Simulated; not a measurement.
# Cs2Cr2Cl6, r2SCAN: a self-consistent calculation at fixed positions

Program: an electronic-structure code (development build), plane waves with its own PAW datasets. The cell matches entry 1524914 of the Crystallography Open Database, at 1.006 times its volume per atom.

## Input

Lengths are in Å, energies in eV and positions fractional. Keys for the starting density, mixing and convergence are left out.

```yaml
crystal:
  lattice:
    - [3.634674, 6.295439, 0.0]
    - [-3.634674, 6.295439, 0.0]
    - [0.0, 0.0, 6.235449]
  atoms:
    - { symbol: Cs, position: [0.3333, 0.3334, 0.75] }
    - { symbol: Cs, position: [0.6666, 0.6667, 0.25] }
    - { symbol: Cr, position: [0.0, 0.0, 0.0014] }
    - { symbol: Cr, position: [0.0, 0.0, 0.5014] }
    - { symbol: Cl, position: [0.1572, 0.6856, 0.2772] }
    - { symbol: Cl, position: [0.3144, 0.8428, 0.7772] }
    - { symbol: Cl, position: [0.1572, 0.1572, 0.2772] }
    - { symbol: Cl, position: [0.8428, 0.3144, 0.7772] }
    - { symbol: Cl, position: [0.6856, 0.1572, 0.2772] }
    - { symbol: Cl, position: [0.8428, 0.8428, 0.7772] }
kpoints:
  mp_grid: { grid: [3, 3, 3], shift: [0.0, 0.0, 0.0] }
magnetization:
  spin_polarized: false
scf:
  occupations: { method: fermi_dirac }
  lower_state_search: "off"
hamiltonian:
  pseudopotentials: { kind: paw }
  xc: r2scan
basis:
  ecutwfc: 500
```

## Result

- Free energy: -24651.4373 eV per cell, -2465.1437 eV per atom (its zero depends on the PAW datasets)
- Energy extrapolated to zero smearing: -24651.2050 eV per cell
- Valence electrons: 88
- k-points at the start of the run: 10
- Spin: not polarised

Electrons near each atom are the smooth valence density's integral over a sphere (radii in Å: Cs 1.40, Cr 1.40, Cl 1.28). The spheres may overlap, only waves up to 11 Å⁻¹ are summed, and the values aren't ionic charges.

| Atom | Electrons |
|---|---|
| Cs 1 | 6.67 |
| Cs 2 | 6.67 |
| Cr 3 | 13.03 |
| Cr 4 | 13.03 |
| Cl 5 | 6.24 |
| Cl 6 | 6.24 |
| Cl 7 | 6.24 |
| Cl 8 | 6.24 |
| Cl 9 | 6.24 |
| Cl 10 | 6.24 |

Long-wave Fourier components of the smooth valence density, as its integral over the cell times exp(-iG·r), in electrons:

| h k l | d, Å | Re | Im |
|---|---|---|---|
| 0 1 0 | 6.295 | 26.8 | 0.00 |
| 1 0 0 | 6.295 | 26.8 | 0.00 |
| 1 1 0 | 6.295 | 26.8 | 0.00 |
| 0 1 1 | 4.430 | 1.37 | 1.33 |
| 0 1 -1 | 4.430 | -1.37 | 1.34 |
| 1 0 1 | 4.430 | 1.37 | 1.34 |
| 1 0 -1 | 4.430 | -1.37 | 1.33 |
| 1 1 1 | 4.430 | -1.37 | -1.33 |
| 1 1 -1 | 4.430 | 1.37 | -1.33 |
| 1 -1 0 | 3.635 | 20.3 | 0.01 |
| 1 2 0 | 3.635 | 20.3 | 0.00 |
| 2 1 0 | 3.635 | 20.3 | 0.00 |
| 0 2 0 | 3.148 | 4.85 | 0.00 |
| 2 0 0 | 3.148 | 4.85 | 0.00 |

This state isn't known to be the ground state.
